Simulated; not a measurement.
# LaAsEu2Si4, a composed functional: a self-consistent calculation at fixed positions

Program: an electronic-structure code (development build), plane waves with its own PAW datasets. The cell is a stack of two films. It was generated, and needn't be a real material.

## Input

Lengths are in Å, energies in eV and positions fractional. Keys for the starting density, mixing and convergence are left out.

```yaml
crystal:
  lattice:
    - [4.347489, 0.023437, 0.035978]
    - [0.023437, 4.266733, 0.030198]
    - [0.08531, 0.071605, 10.25356]
  atoms:
    - { symbol: La, position: [0.07618, 0.316978, 0.15344] }
    - { symbol: As, position: [0.588864, 0.816184, 0.150816] }
    - { symbol: Eu, position: [0.311816, 0.16843, 0.580779] }
    - { symbol: Eu, position: [0.309504, 0.662958, 0.909768] }
    - { symbol: Si, position: [0.819095, 0.636007, 0.688072] }
    - { symbol: Si, position: [0.301604, 0.643255, 0.35822] }
    - { symbol: Si, position: [0.817484, 0.148884, 0.798077] }
    - { symbol: Si, position: [0.822287, 0.650315, 0.464121] }
kpoints:
  mp_grid: { grid: [4, 4, 2], shift: [0.0, 0.0, 0.5] }
magnetization:
  spin_polarized: false
scf:
  occupations: { method: gaussian, width: 0.0102 }
  lower_state_search: "off"
hamiltonian:
  pseudopotentials: { kind: paw }
  xc: { exchange: slater, correlation: none }
basis:
  ecutwfc: 420
```

## Result

- Free energy: -29717.3412 eV per cell, -3714.6676 eV per atom (its zero depends on the PAW datasets)
- Energy extrapolated to zero smearing: -29717.3363 eV per cell
- Valence electrons: 76
- k-points at the start of the run: 16
- Spin: not polarised

Electrons near each atom are the smooth valence density's integral over a sphere (radii in Å: La 1.40, As 1.40, Eu 1.40, Si 1.40). The spheres may overlap, only waves up to 11 Å⁻¹ are summed, and the values aren't ionic charges.

| Atom | Electrons |
|---|---|
| La 1 | 8.30 |
| As 2 | 14.16 |
| Eu 3 | 14.73 |
| Eu 4 | 14.77 |
| Si 5 | 3.49 |
| Si 6 | 3.41 |
| Si 7 | 3.27 |
| Si 8 | 3.37 |

Long-wave Fourier components of the smooth valence density, as its integral over the cell times exp(-iG·r), in electrons:

| h k l | d, Å | Re | Im |
|---|---|---|---|
| 0 0 1 | 10.252 | 7.52 | -0.34 |
| 0 0 2 | 5.126 | 3.89 | -15.1 |
| 1 0 0 | 4.347 | -11.8 | -15.8 |
| 0 1 0 | 4.266 | -0.76 | 8.31 |
| 1 0 1 | 4.026 | 6.57 | 2.82 |
| 1 0 -1 | 3.978 | -12.9 | 0.59 |
| 0 1 1 | 3.958 | -0.58 | 16.0 |
| 0 1 -1 | 3.920 | -11.7 | 18.5 |
| 0 0 3 | 3.417 | -16.7 | 13.6 |
| 1 0 2 | 3.343 | 2.40 | -6.33 |
| 0 1 2 | 3.302 | -11.3 | -13.2 |
| 1 0 -2 | 3.289 | -7.33 | -15.1 |
| 0 1 -2 | 3.257 | 9.41 | 9.75 |
| 1 1 0 | 3.061 | -11.7 | -7.55 |

This state isn't known to be the ground state.
